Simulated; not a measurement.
# V2La2Sn2, PBE with spin-orbit coupling: a self-consistent calculation at fixed positions

Program: an electronic-structure code (development build), plane waves with its own PAW datasets. The cell is a known structure type with other elements put in, then strained and with its atoms displaced. It was generated, and needn't be a real material.

## Input

Lengths are in Å, energies in eV and positions fractional. Keys for the starting density, mixing and convergence are left out.

```yaml
crystal:
  lattice:
    - [4.352849, 0.013157, -0.038083]
    - [0.013157, 4.318519, 0.007595]
    - [-0.074331, 0.014823, 8.535485]
  atoms:
    - { symbol: V, position: [0.938007, 0.054743, 0.004555] }
    - { symbol: V, position: [0.546123, 0.489978, 0.000842] }
    - { symbol: La, position: [0.514295, 0.030427, 0.629008] }
    - { symbol: La, position: [0.0111, 0.483067, 0.344288] }
    - { symbol: Sn, position: [0.507186, 0.987495, 0.259459] }
    - { symbol: Sn, position: [0.024265, 0.477831, 0.718947] }
kpoints:
  mp_grid: { grid: [4, 4, 2], shift: [0.5, 0.5, 0.0] }
magnetization:
  noncollinear: true
  spin_orbit: true
scf:
  occupations: { method: gaussian, width: 0.0406 }
hamiltonian:
  pseudopotentials: { kind: paw_fr }
  xc: pbe
basis:
  ecutwfc: 420
```

## Result

- Free energy: -30387.9721 eV per cell, -5064.6620 eV per atom (its zero depends on the PAW datasets)
- Energy extrapolated to zero smearing: -30387.9673 eV per cell
- Valence electrons: 76
- k-points at the start of the run: 16
- Spin: spinor wavefunctions, with every site's spin moment under 0.01 μB

Electrons near each atom are the smooth valence density's integral over a sphere (radii in Å: V 1.40, La 1.40, Sn 1.40). The spheres may overlap, only waves up to 11 Å⁻¹ are summed, and the values aren't ionic charges.

| Atom | Electrons |
|---|---|
| V 1 | 11.77 |
| V 2 | 11.75 |
| La 3 | 8.28 |
| La 4 | 8.28 |
| Sn 5 | 12.45 |
| Sn 6 | 12.41 |

Long-wave Fourier components of the smooth valence density, as its integral over the cell times exp(-iG·r), in electrons:

| h k l | d, Å | Re | Im |
|---|---|---|---|
| 0 0 1 | 8.534 | 9.24 | -1.64 |
| 1 0 0 | 4.352 | -0.43 | 5.96 |
| 0 1 0 | 4.318 | -0.60 | -6.74 |
| 0 0 2 | 4.267 | -2.54 | -3.93 |
| 1 0 -1 | 3.905 | -2.26 | -3.63 |
| 0 1 1 | 3.859 | 2.37 | -13.5 |
| 1 0 1 | 3.850 | 0.45 | 17.0 |
| 0 1 -1 | 3.848 | -2.27 | 8.19 |
| 1 1 0 | 3.075 | -8.20 | -0.69 |
| 1 0 -2 | 3.074 | -1.33 | 3.27 |
| 1 -1 0 | 3.056 | -10.4 | 6.42 |
| 0 1 2 | 3.041 | -0.85 | -6.70 |
| 0 1 -2 | 3.030 | 1.26 | 1.09 |
| 1 0 2 | 3.021 | -0.63 | 9.71 |

This state isn't known to be the ground state.
